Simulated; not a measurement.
# Cs2S4Fe6, r2SCAN: a self-consistent calculation at fixed positions

Program: an electronic-structure code (development build), plane waves with its own PAW datasets. The cell is a known structure type with other elements put in, at an estimated volume. It was generated, and needn't be a real material.

## Input

Lengths are in Å, energies in eV and positions fractional. Keys for the starting density, mixing and convergence are left out.

```yaml
crystal:
  lattice:
    - [5.6539715, 9.79295827, 0.0]
    - [-2.82698575, 4.89647914, 0.0]
    - [0.0, 0.0, 5.86074523]
  atoms:
    - { symbol: Cs, position: [0.0, 0.0, 0.5], spin: 0.0 }
    - { symbol: Cs, position: [0.5, 0.0, 0.5], spin: 0.0 }
    - { symbol: S, position: [0.16665, 0.3334, 0.19], spin: 0.0 }
    - { symbol: S, position: [0.66665, 0.3334, 0.19], spin: 0.0 }
    - { symbol: S, position: [0.33335, 0.6666, 0.81], spin: 0.0 }
    - { symbol: S, position: [0.83335, 0.6666, 0.81], spin: 0.0 }
    - { symbol: Fe, position: [0.25, 0.0, 0.0], spin: 4.0 }
    - { symbol: Fe, position: [0.75, 0.0, 0.0], spin: 4.0 }
    - { symbol: Fe, position: [0.25, 0.5, 0.0], spin: 4.0 }
    - { symbol: Fe, position: [0.75, 0.5, 0.0], spin: 4.0 }
    - { symbol: Fe, position: [0.0, 0.5, 0.0], spin: 4.0 }
    - { symbol: Fe, position: [0.5, 0.5, 0.0], spin: 4.0 }
kpoints:
  mp_grid: { grid: [2, 4, 3], shift: [0.0, 0.0, 0.0] }
magnetization:
  spin_polarized: true
scf:
  occupations: { method: fermi_dirac }
hamiltonian:
  pseudopotentials: { kind: paw }
  xc: r2scan
basis:
  ecutwfc: 500
```

## Result

- Free energy: -41908.0507 eV per cell, -3492.3376 eV per atom (its zero depends on the PAW datasets)
- Energy extrapolated to zero smearing: -41908.0271 eV per cell
- Valence electrons: 138
- k-points at the start of the run: 14 (the crystal's symmetry wasn't imposed)
- Spin: collinear
- Total spin moment of the cell: about 6.0 μB

Electrons near each atom are the smooth valence density's integral over a sphere (radii in Å: Cs 1.40, S 1.32, Fe 1.40). The spheres may overlap, only waves up to 11 Å⁻¹ are summed, and the values aren't ionic charges. The spin moments are the program's own, from other spheres that don't overlap.

| Atom | Electrons | Spin moment, μB |
|---|---|---|
| Cs 1 | 6.67 | 0.00 |
| Cs 2 | 6.67 | 0.00 |
| S 3 | 6.29 | 0.03 |
| S 4 | 6.29 | 0.03 |
| S 5 | 6.29 | 0.03 |
| S 6 | 6.29 | 0.03 |
| Fe 7 | 16.17 | 2.40 |
| Fe 8 | 16.17 | 2.40 |
| Fe 9 | 16.17 | 2.40 |
| Fe 10 | 16.18 | 2.40 |
| Fe 11 | 16.20 | -2.27 |
| Fe 12 | 16.20 | -2.27 |

Long-wave Fourier components of the smooth valence density, as its integral over the cell times exp(-iG·r), in electrons:

| h k l | d, Å | Re | Im |
|---|---|---|---|
| 0 0 1 | 5.861 | 81.1 | 0.00 |
| 0 1 0 | 4.896 | -25.3 | 0.00 |
| 2 0 0 | 4.896 | -25.2 | 0.00 |
| 2 1 0 | 4.896 | -25.2 | 0.00 |
| 0 1 1 | 3.758 | -48.1 | 0.00 |
| 0 1 -1 | 3.758 | -25.2 | 0.00 |
| 2 0 1 | 3.758 | -48.0 | 0.00 |
| 2 0 -1 | 3.758 | -25.2 | 0.00 |
| 2 1 1 | 3.758 | -25.2 | 0.00 |
| 2 1 -1 | 3.758 | -48.1 | 0.00 |
| 1 -1 0 | 3.701 | 0.00 | 0.04 |
| 3 1 0 | 3.701 | 0.00 | -0.04 |
| 1 -1 -1 | 3.130 | 0.00 | -0.02 |
| 3 1 -1 | 3.130 | 0.00 | 0.02 |

This state isn't known to be the ground state.
